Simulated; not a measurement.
# CdMgC2O6, a composed functional: a self-consistent calculation at fixed positions

Program: an electronic-structure code (development build), plane waves with its own PAW datasets. The cell is disordered. It was generated, and needn't be a real material.

## Input

Lengths are in Å, energies in eV and positions fractional. Keys for the starting density, mixing and convergence are left out.

```yaml
crystal:
  lattice:
    - [6.364138, 1.134971, 1.16036]
    - [0.38495, 4.90886, -0.144697]
    - [-0.344472, 0.511383, 3.758129]
  atoms:
    - { symbol: Cd, position: [0.455584, 0.131118, 0.306103] }
    - { symbol: Mg, position: [0.180686, 0.725609, 0.278075] }
    - { symbol: C, position: [0.91878, 0.911469, 0.80607] }
    - { symbol: C, position: [0.62684, 0.801913, 0.819866] }
    - { symbol: O, position: [0.811998, 0.688002, 0.385353] }
    - { symbol: O, position: [0.695928, 0.451305, 0.138598] }
    - { symbol: O, position: [0.997804, 0.284027, 0.125332] }
    - { symbol: O, position: [0.963917, 0.299165, 0.629256] }
    - { symbol: O, position: [0.676908, 0.24887, 0.738787] }
    - { symbol: O, position: [0.230051, 0.380462, 0.814219] }
kpoints:
  mp_grid: { grid: [3, 4, 5], shift: [0.5, 0.0, 0.5] }
magnetization:
  spin_polarized: false
scf:
  occupations: { method: methfessel_paxton, width: 0.2217 }
  lower_state_search: "off"
hamiltonian:
  pseudopotentials: { kind: paw }
  xc: { exchange: { rpw86: 0.12, pbe: 0.88 }, correlation: pbesol }
basis:
  ecutwfc: 420
```

## Result

- Free energy: -14087.7503 eV per cell, -1408.7750 eV per atom (its zero depends on the PAW datasets)
- Energy extrapolated to zero smearing: -14087.7479 eV per cell
- Valence electrons: 74
- k-points at the start of the run: 31
- Spin: not polarised

Electrons near each atom are the smooth valence density's integral over a sphere (radii in Å: Cd 1.40, Mg 1.40, C 1.06, O 0.95). The spheres may overlap, only waves up to 11 Å⁻¹ are summed, and the values aren't ionic charges.

| Atom | Electrons |
|---|---|
| Cd 1 | 18.55 |
| Mg 2 | 8.63 |
| C 3 | 3.07 |
| C 4 | 3.10 |
| O 5 | 5.32 |
| O 6 | 5.29 |
| O 7 | 5.27 |
| O 8 | 5.25 |
| O 9 | 5.33 |
| O 10 | 5.38 |

Long-wave Fourier components of the smooth valence density, as its integral over the cell times exp(-iG·r), in electrons:

| h k l | d, Å | Re | Im |
|---|---|---|---|
| 1 0 0 | 6.346 | -3.44 | 2.35 |
| 0 1 0 | 4.766 | 0.10 | -15.3 |
| 1 1 0 | 4.329 | -11.3 | 5.69 |
| 0 0 1 | 3.775 | -3.38 | -14.3 |
| 1 -1 0 | 3.443 | -11.3 | -10.7 |
| 1 0 1 | 3.380 | -4.73 | 9.25 |
| 2 0 0 | 3.173 | 3.19 | -0.82 |
| 1 0 -1 | 3.124 | 9.27 | -7.94 |
| 0 1 1 | 3.071 | -1.15 | -5.66 |
| 1 1 1 | 3.045 | 7.87 | 2.19 |
| 2 1 0 | 2.984 | 20.4 | -8.17 |
| 0 1 -1 | 2.858 | -7.65 | 2.80 |
| 1 1 -1 | 2.681 | 2.57 | -9.35 |
| 1 -1 -1 | 2.550 | 22.4 | -3.47 |

This state isn't known to be the ground state.
